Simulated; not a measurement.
# Ni2Er, a composed functional: a self-consistent calculation at fixed positions

Program: an electronic-structure code (development build), plane waves with its own PAW datasets. The cell is a known structure type with other elements put in, at an estimated volume. It was generated, and needn't be a real material.

## Input

Lengths are in Å, energies in eV and positions fractional. Keys for the starting density, mixing and convergence are left out.

```yaml
crystal:
  lattice:
    - [4.09674697, 0.0, 0.0]
    - [-2.04837398, 3.54789018, 0.0]
    - [0.0, 0.0, 2.93787646]
  atoms:
    - { symbol: Ni, position: [0.3333, 0.6667, 0.4783], spin: 2.0 }
    - { symbol: Ni, position: [0.6667, 0.3333, 0.5217], spin: 2.0 }
    - { symbol: Er, position: [0.0, 0.0, 0.0], spin: 3.0 }
kpoints:
  mp_grid: { grid: [3, 3, 4], shift: [0, 0, 0] }
magnetization:
  spin_polarized: true
scf:
  occupations: { method: fermi_dirac, width: 0.0359 }
hamiltonian:
  pseudopotentials: { kind: paw }
  xc: { preset: r2scan0, exx: 0.051 }
basis:
  ecutwfc: 500
```

## Result

The hybrid ran on the mesh above. Its free energy and density were then corrected to a 5×5×6 mesh, by adding the change that an r2SCAN run showed between the two meshes.

- Free energy: -23788.3773 eV per cell, -7929.4591 eV per atom (its zero depends on the PAW datasets)
- Valence electrons: 58
- k-points at the start of the run: 14
- Spin: collinear
- Total spin moment of the cell: about 3.8 μB

Electrons near each atom are the smooth valence density's integral over a sphere (radii in Å: Ni 1.38, Er 1.40). The spheres may overlap, only waves up to 11 Å⁻¹ are summed, and the values aren't ionic charges. The spin moments are the program's own, from other spheres that don't overlap.

| Atom | Electrons | Spin moment, μB |
|---|---|---|
| Ni 1 | 17.91 | 0.59 |
| Ni 2 | 17.91 | 0.59 |
| Er 3 | 20.16 | 2.98 |

Long-wave Fourier components of the smooth valence density, as its integral over the cell times exp(-iG·r), in electrons:

| h k l | d, Å | Re | Im |
|---|---|---|---|
| 1 0 0 | 3.548 | 1.23 | 0.00 |
| 0 1 0 | 3.548 | 1.23 | 0.00 |
| 1 -1 0 | 3.548 | 1.21 | 0.00 |
| 0 0 1 | 2.938 | -12.6 | 0.00 |
| 0 1 1 | 2.263 | 25.6 | 0.00 |
| 0 1 -1 | 2.263 | 20.2 | 0.00 |
| 1 0 1 | 2.263 | 20.2 | 0.00 |
| 1 0 -1 | 2.263 | 25.6 | 0.00 |
| 1 -1 1 | 2.263 | 25.6 | 0.00 |
| 1 -1 -1 | 2.263 | 20.2 | 0.00 |
| 1 1 0 | 2.048 | 31.7 | 0.00 |
| 1 -2 0 | 2.048 | 31.7 | 0.00 |
| 2 -1 0 | 2.048 | 31.7 | 0.00 |
| 2 0 0 | 1.774 | -0.75 | 0.00 |

This state isn't known to be the ground state. A hybrid can settle in a wrong state on a partly filled d or f shell, so these values are doubtful.
